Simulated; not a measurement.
# Zn2Br4, a composed functional: a self-consistent calculation at fixed positions

Program: an electronic-structure code (development build), plane waves with its own PAW datasets. The cell is a known structure type with other elements put in, at an estimated volume, with no exact symmetry. It was generated, and needn't be a real material.

## Input

Lengths are in Å, energies in eV and positions fractional. Keys for the starting density, mixing and convergence are left out.

```yaml
crystal:
  lattice:
    - [5.77895155, 3.39455018, -0.03599455]
    - [-1.95391521, 3.44235172, 0.07588406]
    - [-0.07529446, -2.1988129, 5.96995251]
  atoms:
    - { symbol: Zn, position: [0.993345, 0.018952, 0.023315] }
    - { symbol: Zn, position: [0.472975, 0.564397, 0.003883] }
    - { symbol: Br, position: [0.133102, 0.390739, 0.767099] }
    - { symbol: Br, position: [0.611334, 0.854592, 0.774571] }
    - { symbol: Br, position: [0.403647, 0.145011, 0.269374] }
    - { symbol: Br, position: [0.868098, 0.662044, 0.2405] }
kpoints:
  mp_grid: { grid: [3, 5, 3], shift: [0.5, 0.0, 0.0] }
magnetization:
  spin_polarized: false
scf:
  occupations: { method: gaussian, width: 0.0155 }
  lower_state_search: "off"
hamiltonian:
  pseudopotentials: { kind: paw }
  xc:
    exchange: { pbe: { weight: 1.0, kappa: 0.924, mu: 0.1189 } }
    correlation: lda
basis:
  ecutwfc: 420
```

## Result

- Free energy: -17687.8332 eV per cell, -2947.9722 eV per atom (its zero depends on the PAW datasets)
- Energy extrapolated to zero smearing: -17687.8332 eV per cell
- Valence electrons: 52
- k-points at the start of the run: 23
- Spin: not polarised

Electrons near each atom are the smooth valence density's integral over a sphere (radii in Å: Zn 1.40, Br 1.40). The spheres may overlap, only waves up to 11 Å⁻¹ are summed, and the values aren't ionic charges.

| Atom | Electrons |
|---|---|
| Zn 1 | 10.90 |
| Zn 2 | 11.12 |
| Br 3 | 6.09 |
| Br 4 | 6.12 |
| Br 5 | 6.08 |
| Br 6 | 6.10 |

Long-wave Fourier components of the smooth valence density, as its integral over the cell times exp(-iG·r), in electrons:

| h k l | d, Å | Re | Im |
|---|---|---|---|
| 1 0 0 | 6.574 | -1.31 | -0.97 |
| 0 0 1 | 5.998 | 22.3 | -1.85 |
| 1 0 -1 | 4.933 | -0.88 | 0.37 |
| 1 0 1 | 4.057 | 1.57 | -1.59 |
| 0 1 0 | 3.801 | 0.39 | 3.50 |
| 0 1 -1 | 3.713 | 0.63 | 5.49 |
| 1 1 -1 | 3.351 | 14.8 | -1.30 |
| 1 -1 0 | 3.350 | 16.8 | 6.32 |
| 2 0 0 | 3.287 | 18.1 | 3.48 |
| 1 1 0 | 3.235 | 4.27 | -1.30 |
| 2 0 -1 | 3.152 | 4.09 | 4.69 |
| 1 -1 1 | 3.127 | 3.76 | 4.96 |
| 0 0 2 | 2.999 | 5.35 | -1.00 |
| 1 0 -2 | 2.953 | -0.24 | 1.77 |

This state isn't known to be the ground state.
